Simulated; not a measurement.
# B4Gd4Co2, r2SCAN: a self-consistent calculation at fixed positions

Program: an electronic-structure code (development build), plane waves with its own PAW datasets. The cell is a known structure type with other elements put in, at an estimated volume. It was generated, and needn't be a real material.

## Input

Lengths are in Å, energies in eV and positions fractional. Keys for the starting density, mixing and convergence are left out.

```yaml
crystal:
  lattice:
    - [0.0, 3.890989, 0.0]
    - [4.936657, -1.945494, 0.0]
    - [-0.354976, 1.945494, -8.231656]
  atoms:
    - { symbol: B, position: [0.3495, 0.2641, 0.5651] }
    - { symbol: B, position: [0.6505, 0.7359, 0.4349] }
    - { symbol: Gd, position: [0.18848, 0.27187, 0.89491] }
    - { symbol: Gd, position: [0.81152, 0.72813, 0.10509] }
    - { symbol: Gd, position: [0.99928, 0.67198, 0.67342] }
    - { symbol: Gd, position: [0.00072, 0.32802, 0.32658] }
    - { symbol: Co, position: [0.2726, 0.9222, 0.377] }
    - { symbol: Co, position: [0.7274, 0.0778, 0.623] }
    - { symbol: B, position: [0.497, 0.8693, 0.8753] }
    - { symbol: B, position: [0.503, 0.1307, 0.1247] }
kpoints:
  mp_grid: { grid: [5, 4, 3], shift: [0.0, 0.5, 0.5] }
magnetization:
  spin_polarized: false
scf:
  occupations: { method: fermi_dirac, width: 0.0147 }
  lower_state_search: standard
hamiltonian:
  pseudopotentials: { kind: paw }
  xc: r2scan
basis:
  ecutwfc: 500
```

## Result

- Free energy: -48242.1037 eV per cell, -4824.2104 eV per atom (its zero depends on the PAW datasets)
- Energy extrapolated to zero smearing: -48242.0970 eV per cell
- Valence electrons: 118
- k-points at the start of the run: 30
- Spin: not polarised

Electrons near each atom are the smooth valence density's integral over a sphere (radii in Å: B 1.15, Gd 1.40, Co 1.39). The spheres may overlap, only waves up to 11 Å⁻¹ are summed, and the values aren't ionic charges.

| Atom | Electrons |
|---|---|
| B 1 | 2.61 |
| B 2 | 2.61 |
| Gd 3 | 15.95 |
| Gd 4 | 15.95 |
| Gd 5 | 15.98 |
| Gd 6 | 15.98 |
| Co 7 | 16.88 |
| Co 8 | 16.88 |
| B 9 | 2.56 |
| B 10 | 2.56 |

Long-wave Fourier components of the smooth valence density, as its integral over the cell times exp(-iG·r), in electrons:

| h k l | d, Å | Re | Im |
|---|---|---|---|
| 0 0 1 | 8.232 | -13.7 | 0.00 |
| 0 1 0 | 4.932 | 12.2 | 0.00 |
| 0 1 -1 | 4.314 | -17.3 | 0.00 |
| 0 1 1 | 4.153 | -8.59 | 0.00 |
| 0 0 2 | 4.116 | -5.10 | 0.00 |
| 1 0 0 | 3.547 | 23.5 | 0.00 |
| 1 -1 1 | 3.547 | 23.5 | 0.00 |
| 1 -1 0 | 3.523 | -6.02 | 0.00 |
| 1 0 1 | 3.523 | -6.01 | 0.00 |
| 0 1 -2 | 3.229 | -15.0 | 0.00 |
| 0 1 2 | 3.095 | 25.4 | 0.00 |
| 1 0 -1 | 3.044 | 3.08 | 0.00 |
| 1 -1 2 | 3.044 | 3.08 | 0.00 |
| 1 0 2 | 3.000 | 31.3 | 0.00 |

This state isn't known to be the ground state.
